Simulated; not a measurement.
# O8Hg2La2Ti2, a composed functional: a self-consistent calculation at fixed positions

Program: an electronic-structure code (development build), plane waves with its own PAW datasets. The cell is a known structure type with other elements put in, at an estimated volume. It was generated, and needn't be a real material.

## Input

Lengths are in Å, energies in eV and positions fractional. Keys for the starting density, mixing and convergence are left out.

```yaml
crystal:
  lattice:
    - [3.7941783, 0.0, 0.0]
    - [0.0, 3.7941783, 0.0]
    - [0.0, 0.0, 13.4419325]
  atoms:
    - { symbol: O, position: [0.0, 0.0, 0.241] }
    - { symbol: O, position: [0.5, 0.5, 0.241] }
    - { symbol: O, position: [0.5, 0.5, 0.759] }
    - { symbol: O, position: [0.0, 0.0, 0.759] }
    - { symbol: Hg, position: [0.0, 0.5, 0.5806] }
    - { symbol: Hg, position: [0.5, 0.0, 0.4194] }
    - { symbol: La, position: [0.0, 0.5, 0.8908] }
    - { symbol: La, position: [0.5, 0.0, 0.1092] }
    - { symbol: Ti, position: [0.0, 0.5, 0.276] }
    - { symbol: Ti, position: [0.5, 0.0, 0.724] }
    - { symbol: O, position: [0.0, 0.5, 0.077] }
    - { symbol: O, position: [0.5, 0.0, 0.923] }
    - { symbol: O, position: [0.0, 0.5, 0.404] }
    - { symbol: O, position: [0.5, 0.0, 0.596] }
kpoints:
  mp_grid: { grid: [5, 5, 2], shift: [0.5, 0.5, 0.5] }
magnetization:
  spin_polarized: false
scf:
  occupations: { method: fermi_dirac }
  lower_state_search: "off"
hamiltonian:
  pseudopotentials: { kind: paw }
  xc: { exchange: { slater: 0.54, b88: 0.46 }, correlation: pbe }
basis:
  ecutwfc: 420
```

## Result

- Free energy: -48911.9784 eV per cell, -3493.7127 eV per atom (its zero depends on the PAW datasets)
- Energy extrapolated to zero smearing: -48911.9360 eV per cell
- Valence electrons: 134
- k-points at the start of the run: 6
- Spin: not polarised

Electrons near each atom are the smooth valence density's integral over a sphere (radii in Å: O 0.95, Hg 1.40, La 1.40, Ti 1.40). The spheres may overlap, only waves up to 11 Å⁻¹ are summed, and the values aren't ionic charges.

| Atom | Electrons |
|---|---|
| O 1 | 5.70 |
| O 2 | 5.70 |
| O 3 | 5.70 |
| O 4 | 5.70 |
| Hg 5 | 18.42 |
| Hg 6 | 18.42 |
| La 7 | 8.16 |
| La 8 | 8.16 |
| Ti 9 | 12.33 |
| Ti 10 | 12.33 |
| O 11 | 5.55 |
| O 12 | 5.55 |
| O 13 | 5.63 |
| O 14 | 5.63 |

Long-wave Fourier components of the smooth valence density, as its integral over the cell times exp(-iG·r), in electrons:

| h k l | d, Å | Re | Im |
|---|---|---|---|
| 0 0 1 | 13.442 | -19.7 | 0.00 |
| 0 0 2 | 6.721 | -9.68 | 0.00 |
| 0 0 3 | 4.481 | 0.95 | 0.00 |
| 0 1 1 | 3.651 | 0.00 | 5.71 |
| 0 1 -1 | 3.651 | 0.00 | -5.71 |
| 1 0 1 | 3.651 | 0.00 | -5.71 |
| 1 0 -1 | 3.651 | 0.00 | 5.71 |
| 0 0 4 | 3.361 | -0.31 | 0.00 |
| 0 1 2 | 3.304 | 0.00 | 7.82 |
| 0 1 -2 | 3.304 | 0.00 | -7.82 |
| 1 0 2 | 3.304 | 0.00 | -7.82 |
| 1 0 -2 | 3.304 | 0.00 | 7.82 |
| 0 1 3 | 2.896 | 0.00 | -26.0 |
| 0 1 -3 | 2.896 | 0.00 | 26.0 |

This state isn't known to be the ground state.
